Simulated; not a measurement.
# Se12Zr4, PBEsol: a self-consistent calculation at fixed positions

Program: an electronic-structure code (development build), plane waves with its own PAW datasets. The cell is a slab in vacuum. It was generated, and needn't be a real material.

## Input

Lengths are in Å, energies in eV and positions fractional. Keys for the starting density, mixing and convergence are left out.

```yaml
crystal:
  lattice:
    - [3.771438, 0.0, 0.0]
    - [-0.283413, 11.554203, 0.0]
    - [0.0, 0.0, 24.82779284]
  atoms:
    - { symbol: Se, position: [0.277727, 0.415387, 0.41398937] }
    - { symbol: Se, position: [0.329501, 0.133987, 0.59393256] }
    - { symbol: Se, position: [0.788085, 0.210177, 0.47678263] }
    - { symbol: Se, position: [0.83863, 0.928707, 0.65764174] }
    - { symbol: Zr, position: [0.261627, 0.62105, 0.34276213] }
    - { symbol: Zr, position: [0.295882, 0.355434, 0.51655555] }
    - { symbol: Zr, position: [0.792512, 0.280263, 0.36677772] }
    - { symbol: Zr, position: [0.853121, 0.008997, 0.54622657] }
    - { symbol: Se, position: [0.318623, 0.948811, 0.46827195] }
    - { symbol: Se, position: [0.338877, 0.678, 0.64261675] }
    - { symbol: Se, position: [0.783729, 0.669105, 0.41751402] }
    - { symbol: Se, position: [0.84968, 0.398169, 0.59790107] }
    - { symbol: Se, position: [0.267663, 0.100687, 0.36400442] }
    - { symbol: Se, position: [0.334338, 0.823768, 0.53891831] }
    - { symbol: Se, position: [0.778258, 0.794521, 0.34235826] }
    - { symbol: Se, position: [0.784108, 0.529672, 0.52529439] }
kpoints:
  mp_grid: { grid: [5, 2, 1], shift: [0.5, 0.5, 0.0] }
magnetization:
  spin_polarized: false
scf:
  occupations: { method: fermi_dirac }
  lower_state_search: "off"
hamiltonian:
  pseudopotentials: { kind: paw }
  xc: pbesol
efield:
  axis: 3
  dipole_correction: true
  amplitude: 0.2
basis:
  ecutwfc: 420
```

## Result

- Free energy: -81612.0683 eV per cell, -5100.7543 eV per atom (its zero depends on the PAW datasets)
- Energy extrapolated to zero smearing: -81611.8614 eV per cell
- Valence electrons: 240
- k-points at the start of the run: 5
- Spin: not polarised

Electrons near each atom are the smooth valence density's integral over a sphere (radii in Å: Se 1.40, Zr 1.40). The spheres may overlap, only waves up to 11 Å⁻¹ are summed, and the values aren't ionic charges.

| Atom | Electrons |
|---|---|
| Se 1 | 15.14 |
| Se 2 | 14.99 |
| Se 3 | 15.09 |
| Se 4 | 14.53 |
| Zr 5 | 9.92 |
| Zr 6 | 10.04 |
| Zr 7 | 9.83 |
| Zr 8 | 9.97 |
| Se 9 | 15.10 |
| Se 10 | 14.48 |
| Se 11 | 15.02 |
| Se 12 | 14.96 |
| Se 13 | 14.87 |
| Se 14 | 15.02 |
| Se 15 | 15.00 |
| Se 16 | 15.02 |

Long-wave Fourier components of the smooth valence density, as its integral over the cell times exp(-iG·r), in electrons:

| h k l | d, Å | Re | Im |
|---|---|---|---|
| 0 0 1 | 24.828 | -191 | -10.8 |
| 0 0 2 | 12.414 | 81.2 | 9.89 |
| 0 1 0 | 11.554 | 5.38 | 5.00 |
| 0 1 1 | 10.475 | -4.60 | 12.9 |
| 0 1 -1 | 10.475 | -0.10 | -5.16 |
| 0 1 2 | 8.458 | -0.50 | -31.3 |
| 0 1 -2 | 8.458 | -5.54 | -8.66 |
| 0 0 3 | 8.276 | 14.8 | 2.78 |
| 0 1 3 | 6.728 | 3.39 | 30.3 |
| 0 1 -3 | 6.728 | 3.17 | 16.3 |
| 0 0 4 | 6.207 | -44.7 | -16.7 |
| 0 2 0 | 5.777 | -3.26 | 3.64 |
| 0 2 1 | 5.627 | -12.9 | 10.4 |
| 0 2 -1 | 5.627 | 9.44 | -23.5 |

This state isn't known to be the ground state.
